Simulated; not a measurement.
# AgNMn3, r2SCANh: a self-consistent calculation at fixed positions

Program: an electronic-structure code (development build), plane waves with its own PAW datasets. The cell matches entry 1509463 of the Crystallography Open Database, at 0.973 times its volume per atom.

## Input

Lengths are in Å, energies in eV and positions fractional. Keys for the starting density, mixing and convergence are left out.

```yaml
crystal:
  lattice:
    - [3.98266908, 0.0, 0.0]
    - [0.0, 3.98266908, 0.0]
    - [0.0, 0.0, 3.98266908]
  atoms:
    - { symbol: Ag, position: [0.0, 0.0, 0.0] }
    - { symbol: "N", position: [0.5, 0.5, 0.5] }
    - { symbol: Mn, position: [0.0, 0.5, 0.5], spin: 4.5 }
    - { symbol: Mn, position: [0.5, 0.0, 0.5], spin: 4.5 }
    - { symbol: Mn, position: [0.5, 0.5, 0.0], spin: 4.5 }
kpoints:
  mp_grid: { grid: [3, 3, 3], shift: [0, 0, 0] }
magnetization:
  spin_polarized: true
scf:
  occupations: { method: fermi_dirac }
hamiltonian:
  pseudopotentials: { kind: paw }
  xc: r2scanh
basis:
  ecutwfc: 500
```

## Result

The hybrid ran on the mesh above. Its free energy and density were then corrected to a 5×5×5 mesh, by adding the change that an r2SCAN run showed between the two meshes.

- Free energy: -19700.1206 eV per cell, -3940.0241 eV per atom (its zero depends on the PAW datasets)
- Valence electrons: 69
- k-points at the start of the run: 4
- Spin: collinear
- Total spin moment of the cell: about 11.1 μB

Electrons near each atom are the smooth valence density's integral over a sphere (radii in Å: Ag 1.40, N 1.02, Mn 1.40). The spheres may overlap, only waves up to 11 Å⁻¹ are summed, and the values aren't ionic charges. The spin moments are the program's own, from other spheres that don't overlap.

| Atom | Electrons | Spin moment, μB |
|---|---|---|
| Ag 1 | 18.33 | -0.02 |
| N 2 | 5.18 | -0.10 |
| Mn 3 | 14.65 | 3.38 |
| Mn 4 | 14.65 | 3.38 |
| Mn 5 | 14.65 | 3.38 |

Long-wave Fourier components of the smooth valence density, as its integral over the cell times exp(-iG·r), in electrons:

| h k l | d, Å | Re | Im |
|---|---|---|---|
| 0 0 1 | 3.983 | -0.98 | 0.00 |
| 0 1 0 | 3.983 | -0.98 | 0.00 |
| 1 0 0 | 3.983 | -0.98 | 0.00 |
| 0 1 1 | 2.816 | 5.28 | 0.00 |
| 0 1 -1 | 2.816 | 5.28 | 0.00 |
| 1 0 1 | 2.816 | 5.28 | 0.00 |
| 1 0 -1 | 2.816 | 5.28 | 0.00 |
| 1 1 0 | 2.816 | 5.28 | 0.00 |
| 1 -1 0 | 2.816 | 5.28 | 0.00 |
| 1 1 1 | 2.299 | 32.9 | 0.00 |
| 1 1 -1 | 2.299 | 32.9 | 0.00 |
| 1 -1 1 | 2.299 | 32.9 | 0.00 |
| 1 -1 -1 | 2.299 | 32.9 | 0.00 |
| 0 0 2 | 1.991 | 32.8 | 0.00 |

This state isn't known to be the ground state.
